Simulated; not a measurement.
# RhSc3C4, r2SCAN: a self-consistent calculation at fixed positions

Program: an electronic-structure code (development build), plane waves with its own PAW datasets. The cell is a crystal's, with a point defect. It was generated, and needn't be a real material.

## Input

Lengths are in Å, energies in eV and positions fractional. Keys for the starting density, mixing and convergence are left out.

```yaml
crystal:
  lattice:
    - [-0.035347, 4.402777, 0.065049]
    - [3.394306, -0.027176, -0.084885]
    - [1.831867, 2.098017, -6.077743]
  atoms:
    - { symbol: Rh, position: [0.99921, 0.511519, 0.996557] }
    - { symbol: Sc, position: [0.502547, 0.002777, 0.002759] }
    - { symbol: Sc, position: [0.811453, 0.82122, 0.382864] }
    - { symbol: Sc, position: [0.217431, 0.187075, 0.616194] }
    - { symbol: C, position: [0.468868, 0.64402, 0.757199] }
    - { symbol: C, position: [0.790993, 0.606583, 0.751439] }
    - { symbol: C, position: [0.524031, 0.375064, 0.266359] }
    - { symbol: C, position: [0.204806, 0.377333, 0.259281] }
kpoints:
  mp_grid: { grid: [4, 6, 3], shift: [0.0, 0.0, 0.5] }
magnetization:
  spin_polarized: false
scf:
  occupations: { method: gaussian, width: 0.0249 }
  lower_state_search: "off"
hamiltonian:
  pseudopotentials: { kind: paw }
  xc: r2scan
basis:
  ecutwfc: 500
```

## Result

- Free energy: -13848.2910 eV per cell, -1731.0364 eV per atom (its zero depends on the PAW datasets)
- Energy extrapolated to zero smearing: -13848.2905 eV per cell
- Valence electrons: 66
- k-points at the start of the run: 38
- Spin: not polarised

Electrons near each atom are the smooth valence density's integral over a sphere (radii in Å: Rh 1.40, Sc 1.40, C 1.06). The spheres may overlap, only waves up to 11 Å⁻¹ are summed, and the values aren't ionic charges.

| Atom | Electrons |
|---|---|
| Rh 1 | 16.79 |
| Sc 2 | 9.98 |
| Sc 3 | 9.86 |
| Sc 4 | 9.91 |
| C 5 | 4.25 |
| C 6 | 4.23 |
| C 7 | 4.21 |
| C 8 | 4.22 |

Long-wave Fourier components of the smooth valence density, as its integral over the cell times exp(-iG·r), in electrons:

| h k l | d, Å | Re | Im |
|---|---|---|---|
| 0 0 1 | 6.060 | 10.1 | 0.14 |
| 1 0 0 | 4.176 | 5.59 | -0.34 |
| 1 0 1 | 4.099 | 7.36 | 0.08 |
| 0 1 1 | 3.308 | -7.57 | 0.71 |
| 0 1 0 | 3.224 | -6.21 | 0.57 |
| 0 0 2 | 3.030 | 9.07 | 1.30 |
| 1 0 -1 | 3.020 | -2.64 | 0.99 |
| 1 0 2 | 2.934 | -3.69 | 1.29 |
| 1 -1 0 | 2.706 | 0.05 | -1.37 |
| 1 1 1 | 2.667 | 1.00 | -0.77 |
| 0 1 2 | 2.663 | -7.38 | -0.51 |
| 0 1 -1 | 2.536 | -7.76 | 1.40 |
| 1 -1 -1 | 2.525 | -23.6 | 0.54 |
| 1 1 2 | 2.461 | -21.7 | 2.02 |

This state isn't known to be the ground state.
